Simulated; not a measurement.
# SmCr2Sb2, r2SCAN +U: a self-consistent calculation at fixed positions

Program: an electronic-structure code (development build), plane waves with its own PAW datasets. The cell is a known structure type with other elements put in, at an estimated volume. It was generated, and needn't be a real material.

## Input

Lengths are in Å, energies in eV and positions fractional. Keys for the starting density, mixing and convergence are left out.

```yaml
crystal:
  lattice:
    - [4.64935557, 0.0, 0.0]
    - [-2.32467778, 4.02646352, 0.0]
    - [0.0, 0.0, 7.64850834]
  atoms:
    - { symbol: Sm, position: [0.0, 0.0, 0.0] }
    - { symbol: Cr, position: [0.3333, 0.6667, 0.62] }
    - { symbol: Cr, position: [0.6667, 0.3333, 0.38] }
    - { symbol: Sb, position: [0.3333, 0.6667, 0.26] }
    - { symbol: Sb, position: [0.6667, 0.3333, 0.74] }
kpoints:
  mp_grid: { grid: [5, 5, 3], shift: [0.0, 0.0, 0.5] }
magnetization:
  spin_polarized: true
scf:
  occupations: { method: cold, width: 0.081 }
hamiltonian:
  pseudopotentials: { kind: paw }
  xc: r2scan
  hubbard:
    projectors: all-electron-ortho-atomic
    sites:
      - { species: Cr, l: d, u_eff: 6.86 }
      - { species: Sm, l: f, u_eff: 3.52 }
basis:
  ecutwfc: 500
```

## Result

- Free energy: -28020.4810 eV per cell, -5604.0962 eV per atom (its zero depends on the PAW datasets)
- Energy extrapolated to zero smearing: -28020.4803 eV per cell
- Valence electrons: 74
- k-points at the start of the run: 24
- Spin: collinear
- Total spin moment of the cell: about 14.0 μB

Electrons near each atom are the smooth valence density's integral over a sphere (radii in Å: Sm 1.40, Cr 1.40, Sb 1.40). The spheres may overlap, only waves up to 11 Å⁻¹ are summed, and the values aren't ionic charges. The spin moments are the program's own, from other spheres that don't overlap.

| Atom | Electrons | Spin moment, μB |
|---|---|---|
| Sm 1 | 13.71 | 5.78 |
| Cr 2 | 13.01 | 4.14 |
| Cr 3 | 13.01 | 4.14 |
| Sb 4 | 13.25 | -0.35 |
| Sb 5 | 13.25 | -0.35 |

Long-wave Fourier components of the smooth valence density, as its integral over the cell times exp(-iG·r), in electrons:

| h k l | d, Å | Re | Im |
|---|---|---|---|
| 0 0 1 | 7.649 | -6.51 | 0.00 |
| 0 1 0 | 4.027 | -11.0 | 0.00 |
| 1 0 0 | 4.027 | -11.0 | 0.00 |
| 1 -1 0 | 4.027 | -11.0 | 0.00 |
| 0 0 2 | 3.824 | -9.12 | 0.00 |
| 0 1 1 | 3.563 | 23.5 | 0.00 |
| 0 1 -1 | 3.563 | 13.1 | 0.00 |
| 1 0 1 | 3.563 | 13.1 | 0.00 |
| 1 0 -1 | 3.563 | 23.5 | 0.00 |
| 1 -1 1 | 3.563 | 23.5 | 0.00 |
| 1 -1 -1 | 3.563 | 13.1 | 0.00 |
| 0 1 2 | 2.773 | 29.6 | 0.00 |
| 0 1 -2 | 2.773 | 2.11 | 0.00 |
| 1 0 2 | 2.773 | 2.11 | 0.00 |

This state isn't known to be the ground state. An open f shell has many self-consistent states, and a run often ends in a higher one.
